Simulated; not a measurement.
# Yb2C2N6H6, r2SCAN: a self-consistent calculation at fixed positions

Program: an electronic-structure code (development build), plane waves with its own PAW datasets. The cell is strained, with displaced atoms. It was generated, and needn't be a real material.

## Input

Lengths are in Å, energies in eV and positions fractional. Keys for the starting density, mixing and convergence are left out.

```yaml
crystal:
  lattice:
    - [2.715288, 4.658804, 0.000695]
    - [-2.70218, 4.65123, -0.018411]
    - [0.024231, -0.012972, 6.935023]
  atoms:
    - { symbol: Yb, position: [0.999296, 0.996668, 0.002408] }
    - { symbol: Yb, position: [0.007369, 0.996013, 0.499182] }
    - { symbol: C, position: [0.337739, 0.325232, 0.253385] }
    - { symbol: C, position: [0.662908, 0.668572, 0.749689] }
    - { symbol: "N", position: [0.321695, 0.079319, 0.257545] }
    - { symbol: "N", position: [0.919276, 0.39842, 0.745064] }
    - { symbol: "N", position: [0.607733, 0.316215, 0.250856] }
    - { symbol: "N", position: [0.677392, 0.913625, 0.747202] }
    - { symbol: "N", position: [0.081641, 0.599357, 0.249861] }
    - { symbol: "N", position: [0.396967, 0.683335, 0.748687] }
    - { symbol: H, position: [0.535648, 0.907209, 0.250749] }
    - { symbol: H, position: [0.087655, 0.432083, 0.753994] }
    - { symbol: H, position: [0.565794, 0.526863, 0.250528] }
    - { symbol: H, position: [0.478028, 0.090041, 0.752223] }
    - { symbol: H, position: [0.902377, 0.567852, 0.249465] }
    - { symbol: H, position: [0.44664, 0.460128, 0.75022] }
kpoints:
  mp_grid: { grid: [4, 4, 3], shift: [0.0, 0.0, 0.0] }
magnetization:
  spin_polarized: false
scf:
  occupations: { method: methfessel_paxton, width: 0.0187 }
  lower_state_search: standard
hamiltonian:
  pseudopotentials: { kind: paw }
  xc: r2scan
basis:
  ecutwfc: 500
```

## Result

- Free energy: -30527.8656 eV per cell, -1907.9916 eV per atom (its zero depends on the PAW datasets)
- Energy extrapolated to zero smearing: -30527.8655 eV per cell
- Valence electrons: 92
- k-points at the start of the run: 26
- Spin: not polarised

Electrons near each atom are the smooth valence density's integral over a sphere (radii in Å: Yb 1.40, C 1.06, N 1.02, H 0.66). The spheres may overlap, only waves up to 11 Å⁻¹ are summed, and the values aren't ionic charges.

| Atom | Electrons |
|---|---|
| Yb 1 | 22.01 |
| Yb 2 | 22.02 |
| C 3 | 4.78 |
| C 4 | 4.91 |
| N 5 | 5.33 |
| N 6 | 5.30 |
| N 7 | 5.27 |
| N 8 | 5.39 |
| N 9 | 5.24 |
| N 10 | 5.27 |
| H 11 | 0.89 |
| H 12 | 0.99 |
| H 13 | 0.93 |
| H 14 | 0.96 |
| H 15 | 0.90 |
| H 16 | 0.85 |

Long-wave Fourier components of the smooth valence density, as its integral over the cell times exp(-iG·r), in electrons:

| h k l | d, Å | Re | Im |
|---|---|---|---|
| 0 0 1 | 6.935 | -0.58 | -0.43 |
| 1 0 0 | 4.688 | 32.4 | -0.58 |
| 0 1 0 | 4.677 | 32.7 | 0.93 |
| 1 1 0 | 4.655 | 32.4 | -0.26 |
| 0 1 -1 | 3.892 | 9.73 | 0.60 |
| 1 0 1 | 3.891 | -9.29 | 0.58 |
| 1 0 -1 | 3.876 | 9.49 | 1.49 |
| 1 1 -1 | 3.872 | -9.58 | 1.49 |
| 0 1 1 | 3.863 | -9.89 | -0.43 |
| 1 1 1 | 3.858 | 10.0 | 0.59 |
| 0 0 2 | 3.467 | 4.16 | -0.25 |
| 0 1 -2 | 2.796 | 36.4 | 0.70 |
| 1 0 2 | 2.793 | 37.4 | -1.47 |
| 1 1 -2 | 2.786 | 36.9 | 0.78 |

This state isn't known to be the ground state.
